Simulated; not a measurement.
# Ho3Al9, LDA: a self-consistent calculation at fixed positions

Program: an electronic-structure code (development build), plane waves with its own PAW datasets. The cell matches entry 1535345 of the Crystallography Open Database, at 1.001 times its volume per atom.

## Input

Lengths are in Å, energies in eV and positions fractional. Keys for the starting density, mixing and convergence are left out.

```yaml
crystal:
  lattice:
    - [3.06682539, 1.77063654, 6.99721321]
    - [-3.06682539, 1.77063654, 6.99721321]
    - [0.0, -3.54126308, 6.99721321]
  atoms:
    - { symbol: Ho, position: [0.0, 0.0, 0.0] }
    - { symbol: Al, position: [0.5, 0.5, 0.0] }
    - { symbol: Al, position: [0.0, 0.5, 0.5] }
    - { symbol: Al, position: [0.5, 0.0, 0.5] }
    - { symbol: Ho, position: [0.21754, 0.21754, 0.21754] }
    - { symbol: Ho, position: [0.78246, 0.78246, 0.78246] }
    - { symbol: Al, position: [0.2964, 0.2964, 0.7381] }
    - { symbol: Al, position: [0.7381, 0.2964, 0.2964] }
    - { symbol: Al, position: [0.2964, 0.7381, 0.2964] }
    - { symbol: Al, position: [0.2619, 0.7036, 0.7036] }
    - { symbol: Al, position: [0.7036, 0.7036, 0.2619] }
    - { symbol: Al, position: [0.7036, 0.2619, 0.7036] }
kpoints:
  mp_grid: { grid: [4, 4, 4], shift: [0.0, 0.0, 0.0] }
magnetization:
  spin_polarized: false
scf:
  occupations: { method: fermi_dirac }
  lower_state_search: "off"
hamiltonian:
  pseudopotentials: { kind: paw }
  xc: lda
basis:
  ecutwfc: 420
```

## Result

- Free energy: -37914.2785 eV per cell, -3159.5232 eV per atom (its zero depends on the PAW datasets)
- Energy extrapolated to zero smearing: -37913.2833 eV per cell
- Valence electrons: 90
- k-points at the start of the run: 13
- Spin: not polarised

Electrons near each atom are the smooth valence density's integral over a sphere (radii in Å: Ho 1.40, Al 1.40). The spheres may overlap, only waves up to 11 Å⁻¹ are summed, and the values aren't ionic charges.

| Atom | Electrons |
|---|---|
| Ho 1 | 19.12 |
| Al 2 | 2.08 |
| Al 3 | 2.08 |
| Al 4 | 2.08 |
| Ho 5 | 19.14 |
| Ho 6 | 19.14 |
| Al 7 | 2.15 |
| Al 8 | 2.15 |
| Al 9 | 2.15 |
| Al 10 | 2.15 |
| Al 11 | 2.15 |
| Al 12 | 2.15 |

Long-wave Fourier components of the smooth valence density, as its integral over the cell times exp(-iG·r), in electrons:

| h k l | d, Å | Re | Im |
|---|---|---|---|
| 1 1 1 | 6.997 | -2.68 | 0.00 |
| 0 1 0 | 5.150 | 20.8 | 0.00 |
| 1 0 0 | 5.150 | 20.8 | 0.00 |
| 0 0 1 | 5.150 | 20.8 | 0.00 |
| 0 1 1 | 4.739 | -12.4 | 0.00 |
| 1 0 1 | 4.739 | -12.4 | 0.00 |
| 1 1 0 | 4.739 | -12.4 | 0.00 |
| 1 2 1 | 3.733 | 34.7 | 0.00 |
| 2 1 1 | 3.733 | 34.7 | 0.00 |
| 1 1 2 | 3.733 | 34.7 | 0.00 |
| 2 2 2 | 3.499 | 4.62 | 0.00 |
| 1 2 2 | 3.294 | 37.6 | 0.00 |
| 2 1 2 | 3.294 | 37.6 | 0.00 |
| 2 2 1 | 3.294 | 37.6 | 0.00 |

This state isn't known to be the ground state.
